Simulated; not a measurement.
# Li2F8Co2, revPBE: a self-consistent calculation at fixed positions

Program: an electronic-structure code (development build), plane waves with its own PAW datasets. The cell is a crystal's, with a point defect. It was generated, and needn't be a real material.

## Input

Lengths are in Å, energies in eV and positions fractional. Keys for the starting density, mixing and convergence are left out.

```yaml
crystal:
  lattice:
    - [5.468918, 0.051261, -0.026293]
    - [0.043865, 4.72675, -0.019488]
    - [-2.314573, -0.042642, 5.266053]
  atoms:
    - { symbol: Li, position: [0.487932, 0.470031, 0.006532] }
    - { symbol: Li, position: [0.503057, 0.999428, 0.518994] }
    - { symbol: F, position: [0.990168, 0.012301, 0.001155] }
    - { symbol: Co, position: [0.981532, 0.482367, 0.544225] }
    - { symbol: F, position: [0.844479, 0.8579, 0.690556] }
    - { symbol: F, position: [0.175055, 0.294412, 0.855622] }
    - { symbol: F, position: [0.192765, 0.241227, 0.367525] }
    - { symbol: F, position: [0.913564, 0.729929, 0.182266] }
    - { symbol: Co, position: [0.318144, 0.663067, 0.619661] }
    - { symbol: F, position: [0.634395, 0.197192, 0.852034] }
    - { symbol: F, position: [0.661738, 0.32051, 0.328098] }
    - { symbol: F, position: [0.304587, 0.787395, 0.096803] }
kpoints:
  mp_grid: { grid: [4, 4, 4], shift: [0.5, 0.0, 0.5] }
magnetization:
  spin_polarized: false
scf:
  occupations: { method: fermi_dirac }
  lower_state_search: "off"
hamiltonian:
  pseudopotentials: { kind: paw }
  xc: revpbe
basis:
  ecutwfc: 420
```

## Result

- Free energy: -17135.3689 eV per cell, -1427.9474 eV per atom (its zero depends on the PAW datasets)
- Energy extrapolated to zero smearing: -17135.0733 eV per cell
- Valence electrons: 96
- k-points at the start of the run: 32
- Spin: not polarised

Electrons near each atom are the smooth valence density's integral over a sphere (radii in Å: Li 1.40, F 0.96, Co 1.39). The spheres may overlap, only waves up to 11 Å⁻¹ are summed, and the values aren't ionic charges.

| Atom | Electrons |
|---|---|
| Li 1 | 4.20 |
| Li 2 | 3.68 |
| F 3 | 6.40 |
| Co 4 | 17.15 |
| F 5 | 6.61 |
| F 6 | 6.66 |
| F 7 | 6.60 |
| F 8 | 6.54 |
| Co 9 | 16.39 |
| F 10 | 6.60 |
| F 11 | 6.70 |
| F 12 | 6.56 |

Long-wave Fourier components of the smooth valence density, as its integral over the cell times exp(-iG·r), in electrons:

| h k l | d, Å | Re | Im |
|---|---|---|---|
| 0 0 1 | 5.255 | -12.8 | 10.6 |
| 1 0 0 | 4.996 | 14.7 | -10.5 |
| 0 1 0 | 4.726 | -13.3 | 3.08 |
| 1 0 -1 | 4.698 | -9.19 | 4.24 |
| 0 1 -1 | 3.528 | 23.2 | -0.13 |
| 0 1 1 | 3.500 | 16.8 | -5.36 |
| 1 1 0 | 3.457 | 2.97 | 8.61 |
| 1 -1 0 | 3.410 | -11.5 | 5.92 |
| 1 1 -1 | 3.366 | 21.7 | 2.17 |
| 1 -1 -1 | 3.299 | 34.8 | -2.18 |
| 1 0 1 | 3.053 | -0.38 | 2.64 |
| 1 0 -2 | 2.852 | 15.5 | -2.12 |
| 2 0 -1 | 2.726 | 4.01 | -4.64 |
| 0 0 2 | 2.627 | 7.75 | -11.5 |

This state isn't known to be the ground state.
